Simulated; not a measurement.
# Ce2Rb2Te4, PBE: a self-consistent calculation at fixed positions

Program: an electronic-structure code (development build), plane waves with its own PAW datasets. The cell is strained, with displaced atoms. It was generated, and needn't be a real material.

## Input

Lengths are in Å, energies in eV and positions fractional. Keys for the starting density, mixing and convergence are left out.

```yaml
crystal:
  lattice:
    - [6.872278, 3.990023, -0.000839]
    - [-2.276358, 3.965079, 0.017669]
    - [-2.30036, 1.344876, 8.363819]
  atoms:
    - { symbol: Ce, position: [0.027072, 0.993805, 0.031833], spin: 6.0 }
    - { symbol: Ce, position: [0.488869, 0.48182, 0.028883], spin: -6.0 }
    - { symbol: Rb, position: [0.243882, 0.284318, 0.521502] }
    - { symbol: Rb, position: [0.744934, 0.791842, 0.497814] }
    - { symbol: Te, position: [0.152132, 0.551708, 0.774111] }
    - { symbol: Te, position: [0.603104, 0.130308, 0.82766] }
    - { symbol: Te, position: [0.366791, 0.87128, 0.175059] }
    - { symbol: Te, position: [0.885422, 0.390378, 0.219497] }
kpoints:
  mp_grid: { grid: [3, 4, 2], shift: [0.5, 0.0, 0.5] }
magnetization:
  spin_polarized: true
scf:
  occupations: { method: fermi_dirac, width: 0.126 }
  lower_state_search: "off"
hamiltonian:
  pseudopotentials: { kind: paw }
  xc: pbe
basis:
  ecutwfc: 420
```

## Result

- Free energy: -47614.4910 eV per cell, -5951.8114 eV per atom (its zero depends on the PAW datasets)
- Valence electrons: 106
- Spin: collinear
- Total spin moment of the cell: about -1.9 μB

Electrons near each atom are the smooth valence density's integral over a sphere (radii in Å: Ce 1.40, Rb 1.40, Te 1.40). The spheres may overlap, only waves up to 11 Å⁻¹ are summed, and the values aren't ionic charges. The spin moments are the program's own, from other spheres that don't overlap.

| Atom | Electrons | Spin moment, μB |
|---|---|---|
| Ce 1 | 9.35 | -0.98 |
| Ce 2 | 9.45 | -0.80 |
| Rb 3 | 7.51 | 0.00 |
| Rb 4 | 7.46 | 0.00 |
| Te 5 | 14.22 | 0.02 |
| Te 6 | 14.22 | 0.02 |
| Te 7 | 14.44 | 0.01 |
| Te 8 | 14.25 | 0.02 |

Long-wave Fourier components of the smooth valence density, as its integral over the cell times exp(-iG·r), in electrons:

| h k l | d, Å | Re | Im |
|---|---|---|---|
| 0 0 1 | 8.355 | 23.4 | -2.87 |
| 1 0 0 | 7.848 | -2.07 | -6.80 |
| 1 0 -1 | 6.228 | -10.8 | 1.08 |
| 1 0 1 | 5.319 | -2.12 | -6.57 |
| 0 1 1 | 4.418 | 9.03 | -4.30 |
| 0 1 0 | 4.401 | -4.00 | -4.62 |
| 0 0 2 | 4.177 | -12.1 | -7.29 |
| 1 0 -2 | 3.954 | 4.43 | 4.66 |
| 2 0 0 | 3.924 | 1.23 | -1.14 |
| 1 1 0 | 3.918 | -3.37 | 2.20 |
| 1 -1 -1 | 3.910 | -5.93 | -5.19 |
| 1 1 1 | 3.793 | -20.0 | -8.38 |
| 2 0 -1 | 3.788 | -17.7 | 4.43 |
| 1 -1 0 | 3.764 | -20.0 | 5.37 |

This state isn't known to be the ground state. An open f shell has many self-consistent states, and a run often ends in a higher one.
